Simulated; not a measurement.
# GdBFe3, revPBE with spin-orbit coupling: a self-consistent calculation at fixed positions

Program: an electronic-structure code (development build), plane waves with its own PAW datasets. The cell is a known structure type with other elements put in, at an estimated volume. It was generated, and needn't be a real material.

## Input

Lengths are in Å, energies in eV and positions fractional. Keys for the starting density, mixing and convergence are left out.

```yaml
crystal:
  lattice:
    - [3.96391745, 0.0, 0.0]
    - [0.0, 3.96391745, 0.0]
    - [0.0, 0.0, 3.96391745]
  atoms:
    - { symbol: Gd, position: [0.0, 0.0, 0.0], spin: 7, spin_axis: [1.0, 0.0, 0.0] }
    - { symbol: B, position: [0.5, 0.5, 0.5] }
    - { symbol: Fe, position: [0.0, 0.5, 0.5], spin: 4, spin_axis: [1.0, 0.0, 0.0] }
    - { symbol: Fe, position: [0.5, 0.0, 0.5], spin: 4, spin_axis: [1.0, 0.0, 0.0] }
    - { symbol: Fe, position: [0.5, 0.5, 0.0], spin: 4, spin_axis: [1.0, 0.0, 0.0] }
kpoints:
  mp_grid: { grid: [5, 5, 5], shift: [0.0, 0.0, 0.0] }
magnetization:
  noncollinear: true
  spin_orbit: true
scf:
  occupations: { method: fermi_dirac }
hamiltonian:
  pseudopotentials: { kind: paw_fr }
  xc: revpbe
basis:
  ecutwfc: 420
```

## Result

- Free energy: -22959.0383 eV per cell, -4591.8077 eV per atom (its zero depends on the PAW datasets)
- Energy extrapolated to zero smearing: -22958.9458 eV per cell
- Valence electrons: 69
- k-points at the start of the run: 18
- Spin: spinor wavefunctions
- Total spin moment of the cell: about (10.8, 0.0, 0.0) μB

Electrons near each atom are the smooth valence density's integral over a sphere (radii in Å: Gd 1.40, B 1.15, Fe 1.40). The spheres may overlap, only waves up to 11 Å⁻¹ are summed, and the values aren't ionic charges. The spin moments are the program's own, under a smooth weight round each atom that overlaps its neighbours', so an atom can show some of a neighbour's spin and they needn't add up to the total.

| Atom | Electrons | Spin moment (x, y, z), μB |
|---|---|---|
| Gd 1 | 16.08 | 6.48, 0.00, 0.00 |
| B 2 | 3.50 | 0.12, 0.00, 0.00 |
| Fe 3 | 16.11 | 1.36, 0.00, 0.00 |
| Fe 4 | 16.11 | 1.36, 0.00, 0.00 |
| Fe 5 | 16.11 | 1.36, 0.00, 0.00 |

Long-wave Fourier components of the smooth valence density, as its integral over the cell times exp(-iG·r), in electrons:

| h k l | d, Å | Re | Im |
|---|---|---|---|
| 0 0 1 | 3.964 | -2.22 | 0.00 |
| 0 1 0 | 3.964 | -2.22 | 0.00 |
| 1 0 0 | 3.964 | -2.22 | 0.00 |
| 0 1 1 | 2.803 | 0.10 | 0.00 |
| 0 1 -1 | 2.803 | 0.10 | 0.00 |
| 1 0 1 | 2.803 | 0.10 | 0.00 |
| 1 0 -1 | 2.803 | 0.10 | 0.00 |
| 1 1 0 | 2.803 | 0.10 | 0.00 |
| 1 -1 0 | 2.803 | 0.10 | 0.00 |
| 1 1 1 | 2.289 | 35.4 | 0.00 |
| 1 1 -1 | 2.289 | 35.4 | 0.00 |
| 1 -1 1 | 2.289 | 35.4 | 0.00 |
| 1 -1 -1 | 2.289 | 35.4 | 0.00 |
| 0 0 2 | 1.982 | 31.7 | 0.00 |

A later search on this cell and these settings reached a state 48 meV per atom lower, so the state above isn't the ground state.
